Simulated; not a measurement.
# Bi2O4ClEu, r2SCAN: a self-consistent calculation at fixed positions

Program: an electronic-structure code (development build), plane waves with its own PAW datasets. The cell is strained, with displaced atoms. It was generated, and needn't be a real material.

## Input

Lengths are in Å, energies in eV and positions fractional. Keys for the starting density, mixing and convergence are left out.

```yaml
crystal:
  lattice:
    - [3.824002, 0.000381, 0.134732]
    - [0.000381, 3.79167, -0.023334]
    - [0.310132, -0.053712, 9.17163]
  atoms:
    - { symbol: Bi, position: [0.497034, 0.507239, 0.716112] }
    - { symbol: Bi, position: [0.49975, 0.498086, 0.283224] }
    - { symbol: O, position: [0.491495, 0.995881, 0.847611] }
    - { symbol: O, position: [0.013079, 0.488968, 0.840505] }
    - { symbol: O, position: [0.511453, 0.998339, 0.154264] }
    - { symbol: O, position: [0.992063, 0.499591, 0.161415] }
    - { symbol: Cl, position: [0.99965, 0.983821, 0.496278] }
    - { symbol: Eu, position: [0.989887, 0.000191, 0.005149] }
kpoints:
  mp_grid: { grid: [5, 5, 2], shift: [0.0, 0.0, 0.0] }
magnetization:
  spin_polarized: false
scf:
  occupations: { method: fermi_dirac }
  lower_state_search: standard
hamiltonian:
  pseudopotentials: { kind: paw }
  xc: r2scan
basis:
  ecutwfc: 500
```

## Result

- Free energy: -36959.2400 eV per cell, -4619.9050 eV per atom (its zero depends on the PAW datasets)
- Energy extrapolated to zero smearing: -36959.2366 eV per cell
- Valence electrons: 78
- k-points at the start of the run: 26
- Spin: not polarised

Electrons near each atom are the smooth valence density's integral over a sphere (radii in Å: Bi 1.40, O 0.95, Cl 1.28, Eu 1.40). The spheres may overlap, only waves up to 11 Å⁻¹ are summed, and the values aren't ionic charges.

| Atom | Electrons |
|---|---|
| Bi 1 | 12.74 |
| Bi 2 | 12.74 |
| O 3 | 5.73 |
| O 4 | 5.74 |
| O 5 | 5.76 |
| O 6 | 5.76 |
| Cl 7 | 6.22 |
| Eu 8 | 14.79 |

Long-wave Fourier components of the smooth valence density, as the integral over the cell of the density times exp(-iG·r), in electrons:

| h k l | d, Å | Re | Im |
|---|---|---|---|
| 0 0 1 | 9.155 | 16.3 | -0.73 |
| 0 0 2 | 4.577 | -10.2 | -0.54 |
| 1 0 0 | 3.817 | -3.06 | 0.48 |
| 0 1 0 | 3.792 | -3.05 | 0.59 |
| 1 0 1 | 3.613 | 11.5 | 0.22 |
| 0 1 -1 | 3.518 | 11.2 | -0.17 |
| 0 1 1 | 3.488 | 10.6 | -1.02 |
| 1 0 -1 | 3.440 | 8.85 | 1.11 |
| 0 0 3 | 3.051 | -2.53 | -0.81 |
| 1 0 2 | 3.036 | 28.0 | 0.38 |
| 0 1 -2 | 2.937 | 27.1 | 0.59 |
| 0 1 2 | 2.903 | 27.5 | -0.20 |
| 1 0 -2 | 2.837 | 23.9 | 1.11 |
| 1 1 0 | 2.691 | 8.63 | 0.52 |

This state isn't known to be the ground state. Spin polarisation was switched off, and a magnetic state may lie much lower.
